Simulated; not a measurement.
# O16Cd8Sn4, PBE: a self-consistent calculation at fixed positions

Program: an electronic-structure code (development build), plane waves with its own PAW datasets. The cell is a slab in vacuum. It was generated, and needn't be a real material.

## Input

Lengths are in Å, energies in eV and positions fractional. Keys for the starting density, mixing and convergence are left out.

```yaml
crystal:
  lattice:
    - [5.554305, 0.0, 0.0]
    - [-0.239069, -10.24224, 0.0]
    - [0.0, 0.0, 13.056343]
  atoms:
    - { symbol: O, position: [0.37804, 0.283819, 0.067443] }
    - { symbol: O, position: [0.386725, 0.199406, 0.296044] }
    - { symbol: O, position: [0.63552, 0.633351, 0.152898] }
    - { symbol: O, position: [0.650881, 0.546647, 0.376075] }
    - { symbol: O, position: [0.888412, 0.171734, 0.033484] }
    - { symbol: O, position: [0.876264, 0.090689, 0.265493] }
    - { symbol: O, position: [0.136593, 0.743018, 0.175741] }
    - { symbol: O, position: [0.15371, 0.655396, 0.403291] }
    - { symbol: Cd, position: [0.063734, 0.253354, 0.181272] }
    - { symbol: Cd, position: [0.080873, 0.169581, 0.411851] }
    - { symbol: Cd, position: [0.946021, 0.666278, 0.031602] }
    - { symbol: Cd, position: [0.960227, 0.58198, 0.260417] }
    - { symbol: Cd, position: [0.561204, 0.121399, 0.151751] }
    - { symbol: Cd, position: [0.580846, 0.044864, 0.374419] }
    - { symbol: Cd, position: [0.443406, 0.792223, 0.073734] }
    - { symbol: Cd, position: [0.449362, 0.710753, 0.288849] }
    - { symbol: Sn, position: [0.022854, 0.914624, 0.22189] }
    - { symbol: Sn, position: [0.02955, 0.834506, 0.443128] }
    - { symbol: Sn, position: [0.51588, 0.458216, 0.107915] }
    - { symbol: Sn, position: [0.521141, 0.371869, 0.340316] }
    - { symbol: O, position: [0.204966, 0.005986, 0.118255] }
    - { symbol: O, position: [0.234937, 0.924596, 0.348765] }
    - { symbol: O, position: [0.78168, 0.913733, 0.096591] }
    - { symbol: O, position: [0.805352, 0.818696, 0.326882] }
    - { symbol: O, position: [0.722532, 0.370407, 0.210259] }
    - { symbol: O, position: [0.739638, 0.289917, 0.437483] }
    - { symbol: O, position: [0.287092, 0.547585, 0.004799] }
    - { symbol: O, position: [0.29753, 0.470373, 0.234808] }
kpoints:
  mp_grid: { grid: [3, 2, 1], shift: [0.0, 0.5, 0.0] }
magnetization:
  spin_polarized: false
scf:
  occupations: { method: methfessel_paxton, width: 0.131 }
  lower_state_search: "off"
hamiltonian:
  pseudopotentials: { kind: paw }
  xc: pbe
basis:
  ecutwfc: 420
```

## Result

- Free energy: -99190.3296 eV per cell, -3542.5118 eV per atom (its zero depends on the PAW datasets)
- Energy extrapolated to zero smearing: -99190.3213 eV per cell
- Valence electrons: 312
- k-points at the start of the run: 3
- Spin: not polarised

Electrons near each atom are the smooth valence density's integral over a sphere (radii in Å: O 0.95, Cd 1.40, Sn 1.40). The spheres may overlap, only waves up to 11 Å⁻¹ are summed, and the values aren't ionic charges.

| Atom | Electrons |
|---|---|
| O 1 | 5.55 |
| O 2 | 5.70 |
| O 3 | 5.70 |
| O 4 | 5.58 |
| O 5 | 5.25 |
| O 6 | 5.69 |
| O 7 | 5.75 |
| O 8 | 5.56 |
| Cd 9 | 18.69 |
| Cd 10 | 18.57 |
| Cd 11 | 18.55 |
| Cd 12 | 18.77 |
| Cd 13 | 18.68 |
| Cd 14 | 18.68 |
| Cd 15 | 18.69 |
| Cd 16 | 18.75 |
| Sn 17 | 13.07 |
| Sn 18 | 12.76 |
| Sn 19 | 12.83 |
| Sn 20 | 12.90 |
| O 21 | 5.58 |
| O 22 | 5.79 |
| O 23 | 5.50 |
| O 24 | 5.74 |
| O 25 | 5.75 |
| O 26 | 5.56 |
| O 27 | 5.49 |
| O 28 | 5.70 |

Long-wave Fourier components of the smooth valence density, as its integral over the cell times exp(-iG·r), in electrons:

| h k l | d, Å | Re | Im |
|---|---|---|---|
| 0 0 1 | 13.056 | 24.2 | -211 |
| 0 1 0 | 10.242 | 8.08 | 12.2 |
| 0 1 1 | 8.059 | -19.6 | 11.7 |
| 0 1 -1 | 8.059 | -21.3 | 23.9 |
| 0 0 2 | 6.528 | -28.9 | -6.55 |
| 1 0 0 | 5.553 | 1.04 | -2.73 |
| 0 1 2 | 5.505 | 8.65 | 17.9 |
| 0 1 -2 | 5.505 | 4.96 | 1.51 |
| 0 2 0 | 5.121 | -32.5 | -37.4 |
| 1 0 1 | 5.110 | -12.1 | 4.06 |
| 1 0 -1 | 5.110 | -10.8 | -8.12 |
| 1 -1 0 | 4.930 | 0.30 | -11.0 |
| 1 1 0 | 4.835 | 14.4 | 10.6 |
| 0 2 1 | 4.768 | -32.1 | 8.17 |

This state isn't known to be the ground state.
